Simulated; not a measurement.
# CH2, a composed functional: a self-consistent calculation at fixed positions

Program: an electronic-structure code (development build), plane waves with its own PAW datasets. The system is an isolated atom, molecule or cluster in a periodic box.

## Input

Lengths are in Å, energies in eV and positions fractional. Keys for the starting density, mixing and convergence are left out.

```yaml
crystal:
  lattice:
    - [8.483002, 0.0, 0.0]
    - [0.0, 8.640694, 0.0]
    - [0.0, 0.0, 9.582967]
  atoms:
    - { symbol: C, position: [0.532363126, 0.446794314, 0.481377002], spin: 2.0 }
    - { symbol: H, position: [0.467636874, 0.457330109, 0.575981789], spin: 0.0 }
    - { symbol: H, position: [0.523347171, 0.553205686, 0.424018211], spin: 0.0 }
kpoints:
  mp_grid: { grid: [1, 1, 1], shift: [0.0, 0.0, 0.0] }
magnetization:
  spin_polarized: true
scf:
  occupations: { method: gaussian, width: 0.0227 }
hamiltonian:
  pseudopotentials: { kind: paw }
  xc: { exchange: r2scan, correlation: pbe }
basis:
  ecutwfc: 500
```

## Result

- Free energy: -279.7790 eV per cell, -93.2597 eV per atom (its zero depends on the PAW datasets)
- Energy extrapolated to zero smearing: -279.7790 eV per cell
- Valence electrons: 6
- k-points at the start of the run: 1
- Spin: collinear
- Total spin moment of the cell: about 2.0 μB

Electrons near each atom are the smooth valence density's integral over a sphere (radii in Å: C 1.06, H 0.66). The spheres may overlap, only waves up to 11 Å⁻¹ are summed, and the values aren't ionic charges. The spin moments are the program's own, from other spheres that don't overlap.

| Atom | Electrons | Spin moment, μB |
|---|---|---|
| C 1 | 3.82 | 0.34 |
| H 2 | 0.90 | 0.01 |
| H 3 | 0.89 | 0.01 |

Long-wave Fourier components of the smooth valence density, as its integral over the cell times exp(-iG·r), in electrons:

| h k l | d, Å | Re | Im |
|---|---|---|---|
| 0 0 1 | 9.583 | -5.46 | -0.46 |
| 0 1 0 | 8.641 | -5.33 | -1.23 |
| 1 0 0 | 8.483 | -5.48 | 0.74 |
| 0 1 1 | 6.417 | 4.93 | 1.54 |
| 0 1 -1 | 6.417 | 4.77 | 0.74 |
| 1 0 1 | 6.352 | 5.18 | -0.27 |
| 1 0 -1 | 6.352 | 4.79 | -1.11 |
| 1 1 0 | 6.053 | 5.00 | 0.46 |
| 1 -1 0 | 6.053 | 4.74 | -1.75 |
| 1 1 1 | 5.118 | -4.83 | -0.81 |
| 1 1 -1 | 5.118 | -4.31 | -0.04 |
| 1 -1 1 | 5.118 | -4.41 | 1.29 |
| 1 -1 -1 | 5.118 | -4.22 | 1.98 |
| 0 0 2 | 4.792 | 4.11 | 0.75 |

This state isn't known to be the ground state.
